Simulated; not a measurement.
# Zn2C2O6, PBE: a self-consistent calculation at fixed positions

Program: an electronic-structure code (development build), plane waves with its own PAW datasets. The cell is strained, with displaced atoms. It was generated, and needn't be a real material.

## Input

Lengths are in Å, energies in eV and positions fractional. Keys for the starting density, mixing and convergence are left out.

```yaml
crystal:
  lattice:
    - [4.552649, -0.002395, 0.008914]
    - [-2.278398, 3.94306, -0.002988]
    - [-2.26742, 1.316978, 4.914487]
  atoms:
    - { symbol: Zn, position: [0.987335, 0.995439, 0.993463] }
    - { symbol: Zn, position: [0.49734, 0.501078, 0.489515] }
    - { symbol: C, position: [0.250998, 0.755505, 0.742917] }
    - { symbol: C, position: [0.749401, 0.254996, 0.258674] }
    - { symbol: O, position: [0.518618, 0.744218, 0.749757] }
    - { symbol: O, position: [0.232438, 0.036034, 0.74168] }
    - { symbol: O, position: [0.967847, 0.481619, 0.745983] }
    - { symbol: O, position: [0.460171, 0.236389, 0.255456] }
    - { symbol: O, position: [0.754187, 0.978168, 0.24899] }
    - { symbol: O, position: [0.033392, 0.53557, 0.255853] }
kpoints:
  mp_grid: { grid: [5, 5, 4], shift: [0.0, 0.0, 0.5] }
magnetization:
  spin_polarized: false
scf:
  occupations: { method: fermi_dirac }
  lower_state_search: "off"
hamiltonian:
  pseudopotentials: { kind: paw }
  xc: pbe
basis:
  ecutwfc: 420
```

## Result

- Free energy: -10543.1325 eV per cell, -1054.3132 eV per atom (its zero depends on the PAW datasets)
- Energy extrapolated to zero smearing: -10543.1325 eV per cell
- Valence electrons: 68
- k-points at the start of the run: 50
- Spin: not polarised

Electrons near each atom are the smooth valence density's integral over a sphere (radii in Å: Zn 1.40, C 1.06, O 0.95). The spheres may overlap, only waves up to 11 Å⁻¹ are summed, and the values aren't ionic charges.

| Atom | Electrons |
|---|---|
| Zn 1 | 11.66 |
| Zn 2 | 11.71 |
| C 3 | 6.17 |
| C 4 | 6.01 |
| O 5 | 6.10 |
| O 6 | 5.98 |
| O 7 | 6.04 |
| O 8 | 6.04 |
| O 9 | 6.01 |
| O 10 | 6.02 |

Long-wave Fourier components of the smooth valence density, as the integral over the cell of the density times exp(-iG·r), in electrons:

| h k l | d, Å | Re | Im |
|---|---|---|---|
| 0 0 1 | 4.918 | -1.06 | -0.23 |
| 1 0 0 | 3.811 | 0.63 | -0.09 |
| 1 -1 -1 | 3.808 | 0.28 | 0.16 |
| 0 1 0 | 3.808 | 0.24 | 0.43 |
| 1 -1 0 | 3.483 | 7.65 | 0.24 |
| 0 1 1 | 3.478 | 7.18 | 0.75 |
| 1 0 -1 | 3.470 | 7.32 | -0.08 |
| 1 0 1 | 2.698 | 24.2 | 2.13 |
| 0 1 -1 | 2.692 | 24.7 | 0.05 |
| 1 -1 -2 | 2.690 | 24.2 | -0.57 |
| 0 0 2 | 2.459 | -11.3 | 1.53 |
| 1 -1 1 | 2.366 | 0.35 | 0.94 |
| 0 1 2 | 2.363 | 0.24 | -0.70 |
| 1 0 -2 | 2.358 | 0.05 | 1.49 |

This state isn't known to be the ground state.
